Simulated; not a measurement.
# S4Sr2, r2SCAN: a self-consistent calculation at fixed positions

Program: an electronic-structure code (development build), plane waves with its own PAW datasets. The cell is strained, with displaced atoms. It was generated, and needn't be a real material.

## Input

Lengths are in Å, energies in eV and positions fractional. Keys for the starting density, mixing and convergence are left out.

```yaml
crystal:
  lattice:
    - [-3.074265, 3.046213, 3.854952]
    - [3.081992, -3.064771, 3.875989]
    - [3.10544, 3.095947, -3.869804]
  atoms:
    - { symbol: S, position: [0.624857, 0.134763, 0.754632] }
    - { symbol: S, position: [0.11079, 0.372675, 0.478053] }
    - { symbol: S, position: [0.381461, 0.900273, 0.270023] }
    - { symbol: S, position: [0.865839, 0.609733, 0.489335] }
    - { symbol: Sr, position: [0.261634, 0.254359, 0.0073] }
    - { symbol: Sr, position: [0.750037, 0.749047, 0.003504] }
kpoints:
  mp_grid: { grid: [4, 4, 4], shift: [0.0, 0.5, 0.0] }
magnetization:
  spin_polarized: false
scf:
  occupations: { method: fermi_dirac }
  lower_state_search: "off"
hamiltonian:
  pseudopotentials: { kind: paw }
  xc: r2scan
basis:
  ecutwfc: 500
```

## Result

- Free energy: -10743.1420 eV per cell, -1790.5237 eV per atom (its zero depends on the PAW datasets)
- Energy extrapolated to zero smearing: -10743.1420 eV per cell
- Valence electrons: 44
- k-points at the start of the run: 32
- Spin: not polarised

Electrons near each atom are the smooth valence density's integral over a sphere (radii in Å: S 1.32, Sr 1.40). The spheres may overlap, only waves up to 11 Å⁻¹ are summed, and the values aren't ionic charges.

| Atom | Electrons |
|---|---|
| S 1 | 5.40 |
| S 2 | 5.43 |
| S 3 | 5.40 |
| S 4 | 5.44 |
| Sr 5 | 8.01 |
| Sr 6 | 8.00 |

Long-wave Fourier components of the smooth valence density, as the integral over the cell of the density times exp(-iG·r), in electrons:

| h k l | d, Å | Re | Im |
|---|---|---|---|
| 0 1 0 | 4.835 | -0.22 | -1.09 |
| 1 0 -1 | 4.826 | -0.05 | 0.55 |
| 0 1 -1 | 4.820 | 0.40 | -0.11 |
| 1 0 0 | 4.798 | -0.55 | 0.61 |
| 0 0 1 | 4.381 | 4.56 | -1.28 |
| 1 -1 0 | 4.337 | 4.48 | -1.08 |
| 1 1 -1 | 3.865 | 2.75 | -0.03 |
| 1 -1 -1 | 3.094 | 10.0 | 0.13 |
| 1 -1 1 | 3.071 | 9.97 | -0.53 |
| 1 1 -2 | 2.901 | -13.7 | 0.17 |
| 1 1 0 | 2.896 | -13.8 | -0.15 |
| 0 2 -1 | 2.893 | -14.0 | 0.56 |
| 2 0 -1 | 2.879 | -13.3 | 0.17 |
| 1 0 -2 | 2.611 | 5.32 | 0.05 |

This state isn't known to be the ground state.
